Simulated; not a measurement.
# Nd2O2Cl2, PBE with spin-orbit coupling: a self-consistent calculation at fixed positions

Program: an electronic-structure code (development build), plane waves with its own PAW datasets. The cell is strained, with displaced atoms. It was generated, and needn't be a real material.

## Input

Lengths are in Å, energies in eV and positions fractional. Keys for the starting density, mixing and convergence are left out.

```yaml
crystal:
  lattice:
    - [4.126094, -0.015781, -0.00815]
    - [-0.015781, 4.097341, -0.006319]
    - [-0.013756, -0.010666, 6.984896]
  atoms:
    - { symbol: Nd, position: [0.011704, 0.451667, 0.182605], spin: 3, spin_axis: [0.99999, -0.00382, -0.00198] }
    - { symbol: Nd, position: [0.439359, 0.041572, 0.821434], spin: 3, spin_axis: [0.99999, -0.00382, -0.00198] }
    - { symbol: O, position: [0.037929, 0.018805, 0.033403] }
    - { symbol: O, position: [0.45881, 0.560939, 0.008278] }
    - { symbol: Cl, position: [0.011966, 0.526181, 0.583706] }
    - { symbol: Cl, position: [0.472586, 0.97611, 0.365867] }
kpoints:
  mp_grid: { grid: [4, 5, 3], shift: [0.5, 0.5, 0.5] }
magnetization:
  noncollinear: true
  spin_orbit: true
scf:
  occupations: { method: fermi_dirac }
hamiltonian:
  pseudopotentials: { kind: paw_fr }
  xc: pbe
basis:
  ecutwfc: 420
```

## Result

- Free energy: -17981.8946 eV per cell, -2996.9824 eV per atom (its zero depends on the PAW datasets)
- Energy extrapolated to zero smearing: -17981.8431 eV per cell
- Valence electrons: 54
- k-points at the start of the run: 60
- Spin: spinor wavefunctions
- Total spin moment of the cell: about (1.7, -3.4, -4.3) μB

Electrons near each atom are the smooth valence density's integral over a sphere (radii in Å: Nd 1.40, O 0.95, Cl 1.28). The spheres may overlap, only waves up to 11 Å⁻¹ are summed, and the values aren't ionic charges. The spin moments are the program's own, under a smooth weight round each atom that overlaps its neighbours', so an atom can show some of a neighbour's spin and they needn't add up to the total.

| Atom | Electrons | Spin moment (x, y, z), μB |
|---|---|---|
| Nd 1 | 11.65 | 0.76, -1.55, -1.99 |
| Nd 2 | 11.48 | 0.86, -1.66, -2.11 |
| O 3 | 5.72 | 0.02, -0.04, -0.05 |
| O 4 | 5.65 | 0.00, -0.01, -0.01 |
| Cl 5 | 6.24 | 0.00, 0.01, 0.01 |
| Cl 6 | 6.24 | 0.00, 0.01, 0.01 |

Long-wave Fourier components of the smooth valence density, as its integral over the cell times exp(-iG·r), in electrons:

| h k l | d, Å | Re | Im |
|---|---|---|---|
| 0 0 1 | 6.985 | 11.9 | -3.23 |
| 1 0 0 | 4.126 | 0.66 | -7.84 |
| 0 1 0 | 4.097 | 0.43 | -2.09 |
| 1 0 -1 | 3.559 | -2.35 | 5.98 |
| 1 0 1 | 3.546 | 0.51 | -12.3 |
| 0 1 -1 | 3.539 | 1.45 | -9.10 |
| 0 1 1 | 3.529 | 1.04 | 5.89 |
| 0 0 2 | 3.492 | 1.22 | -1.74 |
| 1 -1 0 | 2.918 | -9.77 | 0.29 |
| 1 1 0 | 2.896 | -10.3 | -4.56 |
| 1 -1 -1 | 2.693 | 2.79 | 1.30 |
| 1 -1 1 | 2.692 | 13.0 | 2.08 |
| 1 1 -1 | 2.680 | 9.62 | -2.33 |
| 1 0 -2 | 2.671 | -0.11 | 14.5 |

This state isn't known to be the ground state. An open f shell has many self-consistent states, and a run often ends in a higher one.
